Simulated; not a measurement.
# Pd8Ga4, PBE: a self-consistent calculation at fixed positions

Program: an electronic-structure code (development build), plane waves with its own PAW datasets. The cell matches entry 1522865 of the Crystallography Open Database, at 1.047 times its volume per atom.

## Input

Lengths are in Å, energies in eV and positions fractional. Keys for the starting density, mixing and convergence are left out.

```yaml
crystal:
  lattice:
    - [5.577666, 0.0, 0.0]
    - [0.0, 4.12664, 0.0]
    - [0.0, 0.0, 7.93444]
  atoms:
    - { symbol: Pd, position: [0.04, 0.25, 0.21] }
    - { symbol: Pd, position: [0.46, 0.75, 0.71] }
    - { symbol: Pd, position: [0.54, 0.25, 0.29] }
    - { symbol: Pd, position: [0.96, 0.75, 0.79] }
    - { symbol: Pd, position: [0.17, 0.25, 0.57] }
    - { symbol: Pd, position: [0.33, 0.75, 0.07] }
    - { symbol: Pd, position: [0.67, 0.25, 0.93] }
    - { symbol: Pd, position: [0.83, 0.75, 0.43] }
    - { symbol: Ga, position: [0.71, 0.25, 0.61] }
    - { symbol: Ga, position: [0.79, 0.75, 0.11] }
    - { symbol: Ga, position: [0.21, 0.25, 0.89] }
    - { symbol: Ga, position: [0.29, 0.75, 0.39] }
kpoints:
  mp_grid: { grid: [3, 4, 3], shift: [0.5, 0.0, 0.5] }
magnetization:
  spin_polarized: false
scf:
  occupations: { method: fermi_dirac }
  lower_state_search: "off"
hamiltonian:
  pseudopotentials: { kind: paw }
  xc: pbe
basis:
  ecutwfc: 420
```

## Result

- Free energy: -70922.5696 eV per cell, -5910.2141 eV per atom (its zero depends on the PAW datasets)
- Energy extrapolated to zero smearing: -70922.5025 eV per cell
- Valence electrons: 196
- k-points at the start of the run: 12
- Spin: not polarised

Electrons near each atom are the smooth valence density's integral over a sphere (radii in Å: Pd 1.40, Ga 1.40). The spheres may overlap, only waves up to 11 Å⁻¹ are summed, and the values aren't ionic charges.

| Atom | Electrons |
|---|---|
| Pd 1 | 17.35 |
| Pd 2 | 17.35 |
| Pd 3 | 17.35 |
| Pd 4 | 17.35 |
| Pd 5 | 17.40 |
| Pd 6 | 17.40 |
| Pd 7 | 17.40 |
| Pd 8 | 17.40 |
| Ga 9 | 12.18 |
| Ga 10 | 12.18 |
| Ga 11 | 12.18 |
| Ga 12 | 12.18 |

Long-wave Fourier components of the smooth valence density, as its integral over the cell times exp(-iG·r), in electrons:

| h k l | d, Å | Re | Im |
|---|---|---|---|
| 1 0 1 | 4.563 | -3.23 | 0.00 |
| 1 0 -1 | 4.563 | -3.23 | 0.00 |
| 0 0 2 | 3.967 | -5.54 | 0.00 |
| 0 1 1 | 3.661 | -3.53 | 0.00 |
| 0 1 -1 | 3.661 | 3.53 | 0.00 |
| 1 0 2 | 3.233 | -3.38 | 0.00 |
| 1 0 -2 | 3.233 | 3.38 | 0.00 |
| 1 1 1 | 3.061 | 7.26 | 0.00 |
| 1 1 -1 | 3.061 | 7.26 | 0.00 |
| 1 -1 1 | 3.061 | -7.26 | 0.00 |
| 1 -1 -1 | 3.061 | -7.26 | 0.00 |
| 2 0 0 | 2.789 | -15.5 | 0.00 |
| 2 0 1 | 2.631 | 5.93 | 0.00 |
| 2 0 -1 | 2.631 | -5.93 | 0.00 |

This state isn't known to be the ground state.
